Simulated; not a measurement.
# NaScCo2, r2SCAN with spin-orbit coupling: a self-consistent calculation at fixed positions

Program: an electronic-structure code (development build), plane waves with its own PAW datasets. The cell is a known structure type with other elements put in, then strained and with its atoms displaced. It was generated, and needn't be a real material.

## Input

Lengths are in Å, energies in eV and positions fractional. Keys for the starting density, mixing and convergence are left out.

```yaml
crystal:
  lattice:
    - [3.494247, 0.005768, -0.012484]
    - [-1.742128, 2.994333, 0.011173]
    - [-1.767671, 1.006318, 6.181617]
  atoms:
    - { symbol: Na, position: [0.924975, 0.96593, 0.993574] }
    - { symbol: Sc, position: [0.490192, 0.525248, 0.502417] }
    - { symbol: Co, position: [0.190612, 0.751958, 0.744922], spin: 3, spin_axis: [-0.21905, -0.05671, -0.97406] }
    - { symbol: Co, position: [0.754059, 0.255226, 0.278144], spin: 3, spin_axis: [-0.21905, -0.05671, -0.97406] }
kpoints:
  mp_grid: { grid: [6, 6, 3], shift: [0.5, 0.0, 0.0] }
magnetization:
  noncollinear: true
  spin_orbit: true
scf:
  occupations: { method: cold, width: 0.0101 }
hamiltonian:
  pseudopotentials: { kind: paw_fr }
  xc: r2scan
basis:
  ecutwfc: 500
```

## Result

- Free energy: -13884.7742 eV per cell, -3471.1936 eV per atom (its zero depends on the PAW datasets)
- Energy extrapolated to zero smearing: -13884.7742 eV per cell
- Valence electrons: 54
- k-points at the start of the run: 108
- Spin: spinor wavefunctions
- Total spin moment of the cell: about (-0.5, -0.1, -2.3) μB

Electrons near each atom are the smooth valence density's integral over a sphere (radii in Å: Na 1.40, Sc 1.40, Co 1.39). The spheres may overlap, only waves up to 11 Å⁻¹ are summed, and the values aren't ionic charges. The spin moments are the program's own, under a smooth weight round each atom that overlaps its neighbours', so an atom can show some of a neighbour's spin and they needn't add up to the total.

| Atom | Electrons | Spin moment (x, y, z), μB |
|---|---|---|
| Na 1 | 8.70 | 0.00, 0.00, 0.02 |
| Sc 2 | 10.03 | 0.06, 0.02, 0.27 |
| Co 3 | 16.42 | -0.33, -0.09, -1.47 |
| Co 4 | 16.47 | -0.31, -0.08, -1.36 |

Long-wave Fourier components of the smooth valence density, as its integral over the cell times exp(-iG·r), in electrons:

| h k l | d, Å | Re | Im |
|---|---|---|---|
| 0 0 1 | 6.174 | -4.55 | 0.69 |
| 0 0 2 | 3.087 | -11.6 | 4.00 |
| 1 0 0 | 2.982 | 4.55 | 3.48 |
| 1 -1 -1 | 2.979 | -1.68 | -0.60 |
| 0 1 0 | 2.957 | 0.05 | 2.40 |
| 1 0 -1 | 2.878 | -11.7 | -2.80 |
| 1 -1 0 | 2.860 | -11.4 | -1.70 |
| 0 1 1 | 2.854 | -12.0 | 2.90 |
| 1 -1 -2 | 2.535 | 32.8 | 10.1 |
| 1 0 1 | 2.526 | 32.3 | 5.42 |
| 0 1 -1 | 2.512 | 33.9 | 1.45 |
| 1 0 -2 | 2.347 | 0.81 | 1.88 |
| 0 1 2 | 2.334 | 5.51 | 1.86 |
| 1 -1 1 | 2.329 | 7.09 | 1.51 |

This state isn't known to be the ground state.
